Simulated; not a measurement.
# Ta2O5, LDA: a self-consistent calculation at fixed positions

Program: an electronic-structure code (development build), plane waves with its own PAW datasets. The cell is strained, with displaced atoms. It was generated, and needn't be a real material.

## Input

Lengths are in Å, energies in eV and positions fractional. Keys for the starting density, mixing and convergence are left out.

```yaml
crystal:
  lattice:
    - [2.6503932, 2.44715194, -0.00729166]
    - [2.62791952, -2.42216215, -0.06944574]
    - [1.92846601, -0.06480502, -5.69612428]
  atoms:
    - { symbol: Ta, position: [0.23051852, 0.24664011, 0.73138979] }
    - { symbol: Ta, position: [0.80148548, 0.7917727, 0.25653894] }
    - { symbol: O, position: [0.32027824, 0.99845863, 0.06377947] }
    - { symbol: O, position: [0.97811462, 0.65065555, 0.93301363] }
    - { symbol: O, position: [0.77368541, 0.41301609, 0.66113939] }
    - { symbol: O, position: [0.5914286, 0.2380914, 0.33588031] }
    - { symbol: O, position: [0.17457075, 0.80638169, 0.5024297] }
kpoints:
  mp_grid: { grid: [5, 5, 3], shift: [0.5, 0.0, 0.0] }
magnetization:
  spin_polarized: false
scf:
  occupations: { method: fermi_dirac }
  lower_state_search: "off"
hamiltonian:
  pseudopotentials: { kind: paw }
  xc: lda
basis:
  ecutwfc: 420
```

## Result

- Free energy: -22143.9133 eV per cell, -3163.4162 eV per atom (its zero depends on the PAW datasets)
- Energy extrapolated to zero smearing: -22143.9121 eV per cell
- Valence electrons: 56
- k-points at the start of the run: 38
- Spin: not polarised

Electrons near each atom are the smooth valence density's integral over a sphere (radii in Å: Ta 1.40, O 0.95). The spheres may overlap, only waves up to 11 Å⁻¹ are summed, and the values aren't ionic charges.

| Atom | Electrons |
|---|---|
| Ta 1 | 11.71 |
| Ta 2 | 11.59 |
| O 3 | 5.73 |
| O 4 | 5.68 |
| O 5 | 5.87 |
| O 6 | 5.81 |
| O 7 | 5.70 |

Long-wave Fourier components of the smooth valence density, as its integral over the cell times exp(-iG·r), in electrons:

| h k l | d, Å | Re | Im |
|---|---|---|---|
| 0 0 1 | 5.666 | -2.72 | 0.07 |
| 1 0 0 | 3.510 | 4.89 | -0.94 |
| 0 1 0 | 3.450 | 1.96 | 0.92 |
| 0 1 1 | 3.341 | 12.4 | -5.04 |
| 1 0 1 | 3.325 | 11.8 | 2.96 |
| 0 0 2 | 2.833 | -5.54 | -0.98 |
| 1 0 -1 | 2.730 | -6.32 | -7.13 |
| 0 1 -1 | 2.665 | -6.05 | 10.1 |
| 1 1 1 | 2.623 | -1.92 | -2.67 |
| 0 1 2 | 2.521 | 0.13 | 7.61 |
| 1 1 0 | 2.487 | -6.18 | 1.66 |
| 1 0 2 | 2.484 | -0.84 | -7.69 |
| 1 -1 0 | 2.434 | -0.94 | -15.4 |
| 1 1 2 | 2.287 | -2.85 | -1.89 |

This state isn't known to be the ground state.
